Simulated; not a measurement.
# BMg2O4, Hartree-Fock: a self-consistent calculation at fixed positions

Program: an electronic-structure code (development build), plane waves with its own PAW datasets. The cell is a known structure type with other elements put in, at an estimated volume. It was generated, and needn't be a real material.

## Input

Lengths are in Å, energies in eV and positions fractional. Keys for the starting density, mixing and convergence are left out.

```yaml
crystal:
  lattice:
    - [0.0, 3.370369, 0.0]
    - [3.370369, 0.0, 0.0]
    - [1.685185, 1.685185, -5.017145]
  atoms:
    - { symbol: B, position: [0.0, 0.0, 0.0] }
    - { symbol: Mg, position: [0.374, 0.374, 0.252] }
    - { symbol: Mg, position: [0.626, 0.626, 0.748] }
    - { symbol: O, position: [0.5, 0.0, 0.0] }
    - { symbol: O, position: [0.0, 0.5, 0.0] }
    - { symbol: O, position: [0.1647, 0.1647, 0.6706] }
    - { symbol: O, position: [0.8353, 0.8353, 0.3294] }
kpoints:
  mp_grid: { grid: [4, 4, 2], shift: [0, 0, 0] }
magnetization:
  spin_polarized: false
scf:
  occupations: { method: fermi_dirac }
hamiltonian:
  pseudopotentials: { kind: paw }
  xc: hf
basis:
  ecutwfc: 420
```

## Result

The hybrid ran on the mesh above. Its free energy and density were then corrected to a 6×6×4 mesh, by adding the change that a PBE run showed between the two meshes.

- Free energy: -6215.1652 eV per cell, -887.8807 eV per atom (its zero depends on the PAW datasets)
- Valence electrons: 47
- k-points at the start of the run: 14
- Spin: not polarised

Electrons near each atom are the smooth valence density's integral over a sphere (radii in Å: B 1.15, Mg 1.40, O 0.95). The spheres may overlap, only waves up to 11 Å⁻¹ are summed, and the values aren't ionic charges.

| Atom | Electrons |
|---|---|
| B 1 | 3.69 |
| Mg 2 | 9.48 |
| Mg 3 | 9.48 |
| O 4 | 6.02 |
| O 5 | 6.02 |
| O 6 | 5.79 |
| O 7 | 5.79 |

Long-wave Fourier components of the smooth valence density, as its integral over the cell times exp(-iG·r), in electrons:

| h k l | d, Å | Re | Im |
|---|---|---|---|
| 0 0 1 | 5.017 | 7.48 | 0.00 |
| 0 1 0 | 3.195 | -4.26 | 0.00 |
| 0 1 1 | 3.195 | -4.26 | 0.00 |
| 1 0 0 | 3.195 | -4.26 | 0.00 |
| 1 0 1 | 3.195 | -4.26 | 0.00 |
| 0 0 2 | 2.509 | -8.59 | 0.00 |
| 1 1 1 | 2.383 | 13.3 | 0.00 |
| 1 -1 0 | 2.383 | 13.1 | 0.00 |
| 0 1 2 | 2.374 | 2.17 | 0.00 |
| 0 1 -1 | 2.374 | 2.12 | 0.00 |
| 1 0 -1 | 2.374 | 2.12 | 0.00 |
| 1 0 2 | 2.374 | 2.17 | 0.00 |
| 1 1 0 | 2.153 | -9.86 | 0.00 |
| 1 1 2 | 2.153 | -9.83 | 0.00 |

This state isn't known to be the ground state.
